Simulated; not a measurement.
# Re2, a composed functional: a self-consistent calculation at fixed positions

Program: an electronic-structure code (development build), plane waves with its own PAW datasets. The cell matches entry 1539233 of the Crystallography Open Database, at 0.976 times its volume per atom.

## Input

Lengths are in Å, energies in eV and positions fractional. Keys for the starting density, mixing and convergence are left out.

```yaml
crystal:
  lattice:
    - [2.47125749, 0.0, 0.0]
    - [-1.23562874, 2.14017248, 0.0]
    - [0.0, 0.0, 3.98813934]
  atoms:
    - { symbol: Re, position: [0.3333, 0.6667, 0.25] }
    - { symbol: Re, position: [0.6666, 0.3333, 0.75] }
kpoints:
  mp_grid: { grid: [8, 8, 5], shift: [0.0, 0.0, 0.0] }
magnetization:
  spin_polarized: false
scf:
  occupations: { method: gaussian, width: 0.023 }
  lower_state_search: "off"
hamiltonian:
  pseudopotentials: { kind: paw }
  xc: { exchange: rpw86, correlation: pbe }
basis:
  ecutwfc: 420
```

## Result

- Free energy: -21878.3817 eV per cell, -10939.1908 eV per atom (its zero depends on the PAW datasets)
- Energy extrapolated to zero smearing: -21878.3809 eV per cell
- Valence electrons: 30
- k-points at the start of the run: 63
- Spin: not polarised

Electrons near each atom are the smooth valence density's integral over a sphere (radii in Å: Re 1.40). The spheres may overlap, only waves up to 11 Å⁻¹ are summed, and the values aren't ionic charges.

| Atom | Electrons |
|---|---|
| Re 1 | 15.66 |
| Re 2 | 15.66 |

Long-wave Fourier components of the smooth valence density, as its integral over the cell times exp(-iG·r), in electrons:

| h k l | d, Å | Re | Im |
|---|---|---|---|
| 0 1 0 | 2.140 | -5.20 | 0.00 |
| 1 0 0 | 2.140 | -5.20 | 0.00 |
| 1 -1 0 | 2.140 | -5.20 | 0.00 |
| 0 0 2 | 1.994 | -9.10 | 0.00 |
| 0 1 1 | 1.886 | 7.01 | 0.00 |
| 0 1 -1 | 1.886 | -7.01 | 0.00 |
| 1 0 1 | 1.886 | -7.01 | 0.00 |
| 1 0 -1 | 1.886 | 7.01 | 0.00 |
| 1 -1 1 | 1.886 | 7.01 | 0.00 |
| 1 -1 -1 | 1.886 | -7.01 | 0.00 |
| 0 1 2 | 1.459 | 2.05 | 0.00 |
| 0 1 -2 | 1.459 | 2.05 | 0.00 |
| 1 0 2 | 1.459 | 2.05 | 0.00 |
| 1 0 -2 | 1.459 | 2.05 | 0.00 |

This state isn't known to be the ground state.
